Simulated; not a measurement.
# Pb2Au3, PBE: a self-consistent calculation at fixed positions

Program: an electronic-structure code (development build), plane waves with its own PAW datasets. The cell is a crystal's, with a point defect. It was generated, and needn't be a real material.

## Input

Lengths are in Å, energies in eV and positions fractional. Keys for the starting density, mixing and convergence are left out.

```yaml
crystal:
  lattice:
    - [0.000644, 3.930665, 3.943375]
    - [3.921074, 0.007513, 3.936507]
    - [3.913842, 3.916564, 0.014745]
  atoms:
    - { symbol: Pb, position: [0.97588, 0.004964, 0.010111] }
    - { symbol: Pb, position: [0.257314, 0.237239, 0.225286] }
    - { symbol: Au, position: [0.06673, 0.668343, 0.61613] }
    - { symbol: Au, position: [0.634042, 0.569514, 0.138768] }
    - { symbol: Au, position: [0.682652, 0.087048, 0.633871] }
kpoints:
  mp_grid: { grid: [4, 4, 4], shift: [0.0, 0.0, 0.5] }
magnetization:
  spin_polarized: false
scf:
  occupations: { method: fermi_dirac }
  lower_state_search: "off"
hamiltonian:
  pseudopotentials: { kind: paw }
  xc: pbe
basis:
  ecutwfc: 420
```

## Result

- Free energy: -63258.9443 eV per cell, -12651.7889 eV per atom (its zero depends on the PAW datasets)
- Energy extrapolated to zero smearing: -63258.8981 eV per cell
- Valence electrons: 85
- k-points at the start of the run: 32
- Spin: not polarised

Electrons near each atom are the smooth valence density's integral over a sphere (radii in Å: Pb 1.40, Au 1.40). The spheres may overlap, only waves up to 11 Å⁻¹ are summed, and the values aren't ionic charges.

| Atom | Electrons |
|---|---|
| Pb 1 | 11.97 |
| Pb 2 | 11.94 |
| Au 3 | 18.12 |
| Au 4 | 17.85 |
| Au 5 | 18.14 |

Long-wave Fourier components of the smooth valence density, as its integral over the cell times exp(-iG·r), in electrons:

| h k l | d, Å | Re | Im |
|---|---|---|---|
| 1 1 1 | 4.539 | -21.5 | -22.9 |
| 1 0 0 | 4.538 | 7.18 | 10.3 |
| 0 1 0 | 4.527 | 2.80 | 1.23 |
| 0 0 1 | 4.516 | 0.10 | -0.92 |
| 1 1 0 | 3.933 | 4.46 | 15.4 |
| 1 0 1 | 3.920 | -9.50 | 13.8 |
| 0 1 1 | 3.917 | -9.07 | 10.7 |
| 2 1 1 | 2.784 | 24.1 | -7.03 |
| 1 2 1 | 2.778 | 22.6 | 5.73 |
| 1 -1 0 | 2.773 | 5.83 | -4.27 |
| 1 0 -1 | 2.772 | 2.52 | -6.84 |
| 0 1 -1 | 2.769 | 3.69 | -11.6 |
| 1 1 2 | 2.768 | 23.5 | 0.64 |
| 2 2 1 | 2.374 | 10.0 | -14.6 |

This state isn't known to be the ground state.
